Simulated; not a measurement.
# Be4Li4P4, PBE: a self-consistent calculation at fixed positions

Program: an electronic-structure code (development build), plane waves with its own PAW datasets. The cell is strained, with displaced atoms. It was generated, and needn't be a real material.

## Input

Lengths are in Å, energies in eV and positions fractional. Keys for the starting density, mixing and convergence are left out.

```yaml
crystal:
  lattice:
    - [3.443854, 0.051575, -6.143243]
    - [-0.032485, 3.664583, -0.050406]
    - [3.649629, -0.116546, 6.266633]
  atoms:
    - { symbol: Be, position: [0.978604, 0.965708, 0.983895] }
    - { symbol: Be, position: [0.520675, 0.971984, 0.514949] }
    - { symbol: Be, position: [0.25991, 0.507763, 0.246502] }
    - { symbol: Be, position: [0.753939, 0.549442, 0.758752] }
    - { symbol: Li, position: [0.431953, 0.969275, 0.080528] }
    - { symbol: Li, position: [0.903119, 0.985224, 0.565945] }
    - { symbol: Li, position: [0.359169, 0.502952, 0.68487] }
    - { symbol: Li, position: [0.811906, 0.510059, 0.151863] }
    - { symbol: P, position: [0.134527, 0.993715, 0.381487] }
    - { symbol: P, position: [0.652411, 0.020931, 0.882177] }
    - { symbol: P, position: [0.078881, 0.495831, 0.879803] }
    - { symbol: P, position: [0.571189, 0.563342, 0.372141] }
kpoints:
  mp_grid: { grid: [3, 5, 3], shift: [0.5, 0.5, 0.0] }
magnetization:
  spin_polarized: false
scf:
  occupations: { method: fermi_dirac }
  lower_state_search: "off"
hamiltonian:
  pseudopotentials: { kind: paw }
  xc: pbe
basis:
  ecutwfc: 420
```

## Result

- Free energy: -4217.6636 eV per cell, -351.4720 eV per atom (its zero depends on the PAW datasets)
- Energy extrapolated to zero smearing: -4217.6632 eV per cell
- Valence electrons: 40
- k-points at the start of the run: 23
- Spin: not polarised

Electrons near each atom are the smooth valence density's integral over a sphere (radii in Å: Be 1.31, Li 1.40, P 1.39). The spheres may overlap, only waves up to 11 Å⁻¹ are summed, and the values aren't ionic charges.

| Atom | Electrons |
|---|---|
| Be 1 | 2.33 |
| Be 2 | 2.27 |
| Be 3 | 2.27 |
| Be 4 | 2.35 |
| Li 5 | 2.75 |
| Li 6 | 2.76 |
| Li 7 | 2.77 |
| Li 8 | 2.81 |
| P 9 | 4.52 |
| P 10 | 4.81 |
| P 11 | 4.80 |
| P 12 | 4.93 |

Long-wave Fourier components of the smooth valence density, as the integral over the cell of the density times exp(-iG·r), in electrons:

| h k l | d, Å | Re | Im |
|---|---|---|---|
| 0 0 1 | 6.246 | 0.55 | 0.15 |
| 1 0 -1 | 6.200 | 3.72 | 0.56 |
| 1 0 0 | 6.068 | -0.57 | 1.22 |
| 0 1 0 | 3.663 | 0.10 | 2.23 |
| 1 0 -2 | 3.624 | 0.52 | -0.10 |
| 1 0 1 | 3.545 | -0.23 | 2.17 |
| 2 0 -1 | 3.520 | -0.02 | -0.05 |
| 0 1 -1 | 3.200 | -1.54 | -0.42 |
| 1 1 -1 | 3.192 | 0.09 | 2.02 |
| 1 -1 0 | 3.138 | 0.77 | 1.29 |
| 1 1 0 | 3.134 | 0.11 | -0.21 |
| 0 0 2 | 3.123 | 0.72 | 2.05 |
| 0 1 1 | 3.121 | 0.18 | -0.81 |
| 1 -1 -1 | 3.117 | -2.39 | 0.98 |

This state isn't known to be the ground state.
